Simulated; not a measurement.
# Ru2O4, PBE +U: a self-consistent calculation at fixed positions

Program: an electronic-structure code (development build), plane waves with its own PAW datasets. The cell is a known structure type with other elements put in, at an estimated volume. It was generated, and needn't be a real material.

## Input

Lengths are in Å, energies in eV and positions fractional. Keys for the starting density, mixing and convergence are left out.

```yaml
crystal:
  lattice:
    - [4.66945149, 0.0, 0.0]
    - [0.0, 4.66945149, 0.0]
    - [0.0, 0.0, 3.06947176]
  symmetry: { detect: false, time_reversal: true }
  atoms:
    - { symbol: Ru, position: [0.0, 0.0, 0.0], spin: 4.0 }
    - { symbol: Ru, position: [0.5, 0.5, 0.5], spin: 4.0 }
    - { symbol: O, position: [0.304, 0.304, 0.0] }
    - { symbol: O, position: [0.696, 0.696, 0.0] }
    - { symbol: O, position: [0.804, 0.196, 0.5] }
    - { symbol: O, position: [0.196, 0.804, 0.5] }
kpoints:
  mp_grid: { grid: [4, 4, 6], shift: [0.0, 0.0, 0.5] }
magnetization:
  spin_polarized: true
scf:
  occupations: { method: fermi_dirac, width: 0.0628 }
hamiltonian:
  pseudopotentials: { kind: paw }
  xc: pbe
  hubbard:
    projectors: all-electron-ortho-atomic
    sites: [{ species: Ru, l: d, u_eff: 1.16 }]
basis:
  ecutwfc: 420
```

## Result

- Free energy: -14021.0598 eV per cell, -2336.8433 eV per atom (its zero depends on the PAW datasets)
- Energy extrapolated to zero smearing: -14021.0421 eV per cell
- Valence electrons: 56
- k-points at the start of the run: 48
- Spin: collinear
- Total spin moment of the cell: about 0.0 μB

Electrons near each atom are the smooth valence density's integral over a sphere (radii in Å: Ru 1.40, O 0.95). The spheres may overlap, only waves up to 11 Å⁻¹ are summed, and the values aren't ionic charges. The spin moments are the program's own, from other spheres that don't overlap.

| Atom | Electrons | Spin moment, μB |
|---|---|---|
| Ru 1 | 15.56 | 0.61 |
| Ru 2 | 15.56 | -0.61 |
| O 3 | 5.68 | -0.03 |
| O 4 | 5.68 | -0.03 |
| O 5 | 5.68 | 0.03 |
| O 6 | 5.68 | 0.03 |

Long-wave Fourier components of the smooth valence density, as its integral over the cell times exp(-iG·r), in electrons:

| h k l | d, Å | Re | Im |
|---|---|---|---|
| 1 1 0 | 3.302 | 22.5 | 0.00 |
| 1 -1 0 | 3.302 | 22.5 | 0.00 |
| 0 1 1 | 2.565 | 11.0 | 0.00 |
| 0 1 -1 | 2.565 | 11.0 | 0.00 |
| 1 0 1 | 2.565 | 11.0 | 0.00 |
| 1 0 -1 | 2.565 | 11.0 | 0.00 |
| 0 2 0 | 2.335 | 3.43 | 0.00 |
| 2 0 0 | 2.335 | 3.43 | 0.00 |
| 1 1 1 | 2.248 | -12.2 | 0.00 |
| 1 1 -1 | 2.248 | -12.2 | 0.00 |
| 1 -1 1 | 2.248 | 12.2 | 0.00 |
| 1 -1 -1 | 2.248 | 12.2 | 0.00 |
| 1 2 0 | 2.088 | 7.58 | 0.00 |
| 1 -2 0 | 2.088 | -7.58 | 0.00 |

This state isn't known to be the ground state.
